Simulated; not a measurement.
# CeN6C3H3, revPBE: a self-consistent calculation at fixed positions

Program: an electronic-structure code (development build), plane waves with its own PAW datasets. The cell is a known structure type with other elements put in, at an estimated volume. It was generated, and needn't be a real material.

## Input

Lengths are in Å, energies in eV and positions fractional. Keys for the starting density, mixing and convergence are left out.

```yaml
crystal:
  lattice:
    - [5.487322, 3.168111, 1.407965]
    - [-5.487322, 3.168111, 1.407965]
    - [0.0, -6.336211, 1.407965]
  atoms:
    - { symbol: Ce, position: [0.1538, 0.1538, 0.1538] }
    - { symbol: "N", position: [0.7415, 0.4871, 0.7415] }
    - { symbol: "N", position: [0.7415, 0.7415, 0.4871] }
    - { symbol: "N", position: [0.4871, 0.7415, 0.7415] }
    - { symbol: "N", position: [0.0354, 0.4407, 0.0354] }
    - { symbol: "N", position: [0.0354, 0.0354, 0.4407] }
    - { symbol: "N", position: [0.4407, 0.0354, 0.0354] }
    - { symbol: C, position: [0.7688, 0.3094, 0.7688] }
    - { symbol: C, position: [0.7688, 0.7688, 0.3094] }
    - { symbol: C, position: [0.3094, 0.7688, 0.7688] }
    - { symbol: H, position: [0.556, 0.045, 0.556] }
    - { symbol: H, position: [0.556, 0.556, 0.045] }
    - { symbol: H, position: [0.045, 0.556, 0.556] }
kpoints:
  mp_grid: { grid: [5, 5, 5], shift: [0.0, 0.0, 0.0] }
magnetization:
  spin_polarized: false
scf:
  occupations: { method: fermi_dirac }
  lower_state_search: "off"
hamiltonian:
  pseudopotentials: { kind: paw }
  xc: revpbe
basis:
  ecutwfc: 420
```

## Result

- Free energy: -9690.0332 eV per cell, -745.3872 eV per atom (its zero depends on the PAW datasets)
- Energy extrapolated to zero smearing: -9689.8542 eV per cell
- Valence electrons: 57
- k-points at the start of the run: 19
- Spin: not polarised

Electrons near each atom are the smooth valence density's integral over a sphere (radii in Å: Ce 1.40, N 1.02, C 1.06, H 0.66). The spheres may overlap, only waves up to 11 Å⁻¹ are summed, and the values aren't ionic charges.

| Atom | Electrons |
|---|---|
| Ce 1 | 9.14 |
| N 2 | 5.02 |
| N 3 | 5.02 |
| N 4 | 5.02 |
| N 5 | 5.04 |
| N 6 | 5.04 |
| N 7 | 5.04 |
| C 8 | 5.32 |
| C 9 | 5.32 |
| C 10 | 5.32 |
| H 11 | 0.94 |
| H 12 | 0.94 |
| H 13 | 0.94 |

Long-wave Fourier components of the smooth valence density, as its integral over the cell times exp(-iG·r), in electrons:

| h k l | d, Å | Re | Im |
|---|---|---|---|
| 0 1 -1 | 5.487 | 6.02 | 0.00 |
| 1 0 -1 | 5.487 | 6.02 | 0.00 |
| 1 -1 0 | 5.487 | 6.02 | 0.00 |
| 0 0 1 | 3.860 | 2.16 | 2.36 |
| 0 1 0 | 3.860 | 2.16 | 2.36 |
| 1 0 0 | 3.860 | 2.16 | 2.36 |
| 1 1 -2 | 3.168 | -6.40 | 1.97 |
| 1 -2 1 | 3.168 | -6.40 | 1.97 |
| 2 -1 -1 | 3.168 | -6.40 | -1.97 |
| 1 1 -1 | 3.157 | -9.00 | -11.7 |
| 1 -1 1 | 3.157 | -9.00 | -11.7 |
| 1 -1 -1 | 3.157 | -9.00 | 11.7 |
| 0 2 -2 | 2.744 | 13.4 | 0.00 |
| 2 0 -2 | 2.744 | 13.4 | 0.00 |

This state isn't known to be the ground state.
